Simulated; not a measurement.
# TiF3, PBE +U: a self-consistent calculation at fixed positions

Program: an electronic-structure code (development build), plane waves with its own PAW datasets. The cell is a known structure type with other elements put in, at an estimated volume. It was generated, and needn't be a real material.

## Input

Lengths are in Å, energies in eV and positions fractional. Keys for the starting density, mixing and convergence are left out.

```yaml
crystal:
  lattice:
    - [3.9398247, 0.0, 0.0]
    - [0.0, 3.9398247, 0.0]
    - [0.0, 0.0, 3.9398247]
  atoms:
    - { symbol: Ti, position: [0.0, 0.0, 0.0], spin: -0.06 }
    - { symbol: F, position: [0.5, 0.0, 0.0] }
    - { symbol: F, position: [0.0, 0.5, 0.0] }
    - { symbol: F, position: [0.0, 0.0, 0.5] }
kpoints:
  mp_grid: { grid: [5, 5, 5], shift: [0.0, 0.0, 0.0] }
magnetization:
  spin_polarized: true
scf:
  occupations: { method: fermi_dirac, width: 0.0123 }
hamiltonian:
  pseudopotentials: { kind: paw }
  xc: pbe
  hubbard:
    projectors: all-electron-ortho-atomic
    sites: [{ species: Ti, l: d, u_eff: 4.55 }]
basis:
  ecutwfc: 420
```

## Result

- Free energy: -4927.2734 eV per cell, -1231.8184 eV per atom (its zero depends on the PAW datasets)
- Valence electrons: 33
- Spin: collinear
- Total spin moment of the cell: about -1.0 μB

Electrons near each atom are the smooth valence density's integral over a sphere (radii in Å: Ti 1.40, F 0.96). The spheres may overlap, only waves up to 11 Å⁻¹ are summed, and the values aren't ionic charges. The spin moments are the program's own, from other spheres that don't overlap.

| Atom | Electrons | Spin moment, μB |
|---|---|---|
| Ti 1 | 11.43 | -0.72 |
| F 2 | 6.78 | 0.00 |
| F 3 | 6.78 | -0.02 |
| F 4 | 6.78 | 0.00 |

Eigenvalues of the Hubbard occupation matrices (spin up; spin down):

- Ti 1 3d: 0.06 0.07 0.08 0.16 0.16; 0.08 0.09 0.17 0.17 0.99

Long-wave Fourier components of the smooth valence density, as its integral over the cell times exp(-iG·r), in electrons:

| h k l | d, Å | Re | Im |
|---|---|---|---|
| 0 0 1 | 3.940 | 14.6 | 0.00 |
| 0 1 0 | 3.940 | 14.5 | 0.00 |
| 1 0 0 | 3.940 | 14.6 | 0.00 |
| 0 1 1 | 2.786 | 1.42 | 0.00 |
| 0 1 -1 | 2.786 | 1.42 | 0.00 |
| 1 0 1 | 2.786 | 1.34 | 0.00 |
| 1 0 -1 | 2.786 | 1.59 | 0.00 |
| 1 1 0 | 2.786 | 1.42 | 0.00 |
| 1 -1 0 | 2.786 | 1.42 | 0.00 |
| 1 1 1 | 2.275 | -8.08 | 0.00 |
| 1 1 -1 | 2.275 | -7.96 | 0.00 |
| 1 -1 1 | 2.275 | -8.08 | 0.00 |
| 1 -1 -1 | 2.275 | -7.96 | 0.00 |
| 0 0 2 | 1.970 | 16.7 | 0.00 |

This state isn't known to be the ground state.
